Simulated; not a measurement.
# P2Ir2Ba, PBE: a self-consistent calculation at fixed positions

Program: an electronic-structure code (development build), plane waves with its own PAW datasets. The cell matches entry 1531850 of the Crystallography Open Database, at 0.982 times its volume per atom.

## Input

Lengths are in Å, energies in eV and positions fractional. Keys for the starting density, mixing and convergence are left out.

```yaml
crystal:
  lattice:
    - [0.0, 3.921916, 0.0]
    - [3.921916, 0.0, 0.0]
    - [1.960958, 1.960958, -6.247633]
  atoms:
    - { symbol: P, position: [0.3523, 0.3523, 0.2954] }
    - { symbol: P, position: [0.6477, 0.6477, 0.7046] }
    - { symbol: Ir, position: [0.75, 0.25, 0.5] }
    - { symbol: Ir, position: [0.25, 0.75, 0.5] }
    - { symbol: Ba, position: [0.0, 0.0, 0.0] }
kpoints:
  mp_grid: { grid: [5, 5, 3], shift: [0.0, 0.0, 0.5] }
magnetization:
  spin_polarized: false
scf:
  occupations: { method: fermi_dirac }
  lower_state_search: "off"
hamiltonian:
  pseudopotentials: { kind: paw }
  xc: pbe
basis:
  ecutwfc: 420
```

## Result

- Free energy: -31335.7852 eV per cell, -6267.1570 eV per atom (its zero depends on the PAW datasets)
- Energy extrapolated to zero smearing: -31335.7484 eV per cell
- Valence electrons: 54
- k-points at the start of the run: 24
- Spin: not polarised

Electrons near each atom are the smooth valence density's integral over a sphere (radii in Å: P 1.39, Ir 1.40, Ba 1.40). The spheres may overlap, only waves up to 11 Å⁻¹ are summed, and the values aren't ionic charges.

| Atom | Electrons |
|---|---|
| P 1 | 5.23 |
| P 2 | 5.23 |
| Ir 3 | 16.40 |
| Ir 4 | 16.40 |
| Ba 5 | 7.41 |

Long-wave Fourier components of the smooth valence density, as its integral over the cell times exp(-iG·r), in electrons:

| h k l | d, Å | Re | Im |
|---|---|---|---|
| 0 0 1 | 6.248 | -24.5 | 0.00 |
| 0 1 0 | 3.742 | 1.66 | 0.00 |
| 1 0 0 | 3.742 | 1.66 | 0.00 |
| 0 1 1 | 3.742 | 1.66 | 0.00 |
| 1 0 1 | 3.742 | 1.66 | 0.00 |
| 0 0 2 | 3.124 | 20.9 | 0.00 |
| 0 1 2 | 2.855 | 5.95 | 0.00 |
| 0 1 -1 | 2.855 | 5.96 | 0.00 |
| 1 0 2 | 2.855 | 5.95 | 0.00 |
| 1 0 -1 | 2.855 | 5.96 | 0.00 |
| 1 1 1 | 2.773 | -12.5 | 0.00 |
| 1 -1 0 | 2.773 | -12.5 | 0.00 |
| 1 1 0 | 2.535 | 18.2 | 0.00 |
| 1 1 2 | 2.535 | 18.2 | 0.00 |

This state isn't known to be the ground state.
